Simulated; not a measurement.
# Hg6Se4, BLYP: a self-consistent calculation at fixed positions

Program: an electronic-structure code (development build), plane waves with its own PAW datasets. The cell is a known structure type with other elements put in, then strained and with its atoms displaced. It was generated, and needn't be a real material.

## Input

Lengths are in Å, energies in eV and positions fractional. Keys for the starting density, mixing and convergence are left out.

```yaml
crystal:
  lattice:
    - [4.375109, 0.017052, 0.067235]
    - [0.033792, 8.401224, -0.098331]
    - [-1.993649, -0.085437, 6.61525]
  atoms:
    - { symbol: Hg, position: [0.650789, 0.129915, 0.43649] }
    - { symbol: Hg, position: [0.384158, 0.642941, 0.115244] }
    - { symbol: Hg, position: [0.362122, 0.85257, 0.575893] }
    - { symbol: Hg, position: [0.601172, 0.367321, 0.906077] }
    - { symbol: Hg, position: [0.967334, 0.982143, 0.967305] }
    - { symbol: Hg, position: [0.96691, 0.48122, 0.509154] }
    - { symbol: Se, position: [0.225033, 0.350037, 0.246794] }
    - { symbol: Se, position: [0.80376, 0.833828, 0.265566] }
    - { symbol: Se, position: [0.816003, 0.655419, 0.714861] }
    - { symbol: Se, position: [0.237491, 0.081455, 0.808264] }
kpoints:
  mp_grid: { grid: [4, 2, 3], shift: [0.5, 0.5, 0.0] }
magnetization:
  spin_polarized: false
scf:
  occupations: { method: fermi_dirac }
  lower_state_search: "off"
hamiltonian:
  pseudopotentials: { kind: paw }
  xc: blyp
basis:
  ecutwfc: 420
```

## Result

- Free energy: -104961.0014 eV per cell, -10496.1001 eV per atom (its zero depends on the PAW datasets)
- Energy extrapolated to zero smearing: -104960.9430 eV per cell
- Valence electrons: 184
- k-points at the start of the run: 12
- Spin: not polarised

Electrons near each atom are the smooth valence density's integral over a sphere (radii in Å: Hg 1.40, Se 1.40). The spheres may overlap, only waves up to 11 Å⁻¹ are summed, and the values aren't ionic charges.

| Atom | Electrons |
|---|---|
| Hg 1 | 18.56 |
| Hg 2 | 18.63 |
| Hg 3 | 18.66 |
| Hg 4 | 18.55 |
| Hg 5 | 19.05 |
| Hg 6 | 18.75 |
| Se 7 | 14.94 |
| Se 8 | 15.07 |
| Se 9 | 15.27 |
| Se 10 | 15.79 |

Long-wave Fourier components of the smooth valence density, as its integral over the cell times exp(-iG·r), in electrons:

| h k l | d, Å | Re | Im |
|---|---|---|---|
| 0 1 0 | 8.399 | 3.22 | 7.90 |
| 0 0 1 | 6.644 | -3.56 | 2.82 |
| 0 1 -1 | 5.271 | 0.93 | -11.8 |
| 0 1 1 | 5.152 | 1.52 | 4.45 |
| 1 0 0 | 4.208 | -0.36 | 4.40 |
| 0 2 0 | 4.200 | 11.4 | 7.27 |
| 1 0 -1 | 4.098 | -0.61 | -13.1 |
| 1 1 0 | 3.764 | -1.45 | 1.99 |
| 1 -1 0 | 3.761 | 5.84 | -6.85 |
| 1 1 -1 | 3.706 | 10.0 | 1.52 |
| 1 -1 -1 | 3.661 | 6.68 | 2.88 |
| 0 2 -1 | 3.588 | -8.47 | -14.5 |
| 0 2 1 | 3.513 | 17.0 | 14.5 |
| 0 0 2 | 3.322 | 7.85 | 6.18 |

This state isn't known to be the ground state.
